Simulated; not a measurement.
# Tm2B4Ru3Ir, LDA: a self-consistent calculation at fixed positions

Program: an electronic-structure code (development build), plane waves with its own PAW datasets. The cell is a crystal's, with a point defect. It was generated, and needn't be a real material.

## Input

Lengths are in Å, energies in eV and positions fractional. Keys for the starting density, mixing and convergence are left out.

```yaml
crystal:
  lattice:
    - [-1.862245, 5.566846, 4.246659]
    - [3.709627, 0.005064, -0.013149]
    - [1.872373, 1.887105, -4.283557]
  atoms:
    - { symbol: Tm, position: [0.991315, 0.97444, 0.026006] }
    - { symbol: Tm, position: [0.490568, 0.990852, 0.497401] }
    - { symbol: B, position: [0.193819, 0.414483, 0.42625] }
    - { symbol: B, position: [0.696538, 0.354619, 0.944732] }
    - { symbol: B, position: [0.325057, 0.611167, 0.091959] }
    - { symbol: B, position: [0.794668, 0.603779, 0.558462] }
    - { symbol: Ru, position: [0.368837, 0.279978, 0.845707] }
    - { symbol: Ir, position: [0.889086, 0.201714, 0.408858] }
    - { symbol: Ru, position: [0.134612, 0.763178, 0.641255] }
    - { symbol: Ru, position: [0.619997, 0.747995, 0.098234] }
kpoints:
  mp_grid: { grid: [3, 5, 4], shift: [0.5, 0.0, 0.5] }
magnetization:
  spin_polarized: false
scf:
  occupations: { method: cold, width: 0.1483 }
  lower_state_search: "off"
hamiltonian:
  pseudopotentials: { kind: paw }
  xc: lda
basis:
  ecutwfc: 420
```

## Result

- Free energy: -54904.0753 eV per cell, -5490.4075 eV per atom (its zero depends on the PAW datasets)
- Energy extrapolated to zero smearing: -54904.1460 eV per cell
- Valence electrons: 123
- k-points at the start of the run: 30
- Spin: not polarised

Electrons near each atom are the smooth valence density's integral over a sphere (radii in Å: Tm 1.40, B 1.15, Ru 1.40, Ir 1.40). The spheres may overlap, only waves up to 11 Å⁻¹ are summed, and the values aren't ionic charges.

| Atom | Electrons |
|---|---|
| Tm 1 | 21.32 |
| Tm 2 | 21.34 |
| B 3 | 3.25 |
| B 4 | 3.11 |
| B 5 | 3.09 |
| B 6 | 3.05 |
| Ru 7 | 15.90 |
| Ir 8 | 16.65 |
| Ru 9 | 15.87 |
| Ru 10 | 15.90 |

Long-wave Fourier components of the smooth valence density, as its integral over the cell times exp(-iG·r), in electrons:

| h k l | d, Å | Re | Im |
|---|---|---|---|
| 1 0 0 | 6.806 | 0.51 | -1.65 |
| 0 0 1 | 4.545 | -2.02 | 1.72 |
| 1 0 -1 | 4.268 | -12.0 | 6.24 |
| 1 0 1 | 3.428 | 27.8 | -0.25 |
| 1 -1 -1 | 3.411 | 28.0 | 0.36 |
| 2 0 0 | 3.403 | 29.2 | 4.26 |
| 0 1 0 | 3.393 | 30.6 | 3.87 |
| 0 1 1 | 3.270 | -2.83 | 0.92 |
| 1 -1 0 | 3.255 | 4.30 | 2.97 |
| 2 0 -1 | 3.092 | -0.27 | 1.01 |
| 2 -1 -1 | 2.868 | -3.70 | -0.55 |
| 1 1 0 | 2.857 | 3.83 | 2.69 |
| 1 1 1 | 2.633 | -0.41 | 2.51 |
| 2 -1 0 | 2.626 | 0.57 | 1.54 |

This state isn't known to be the ground state.
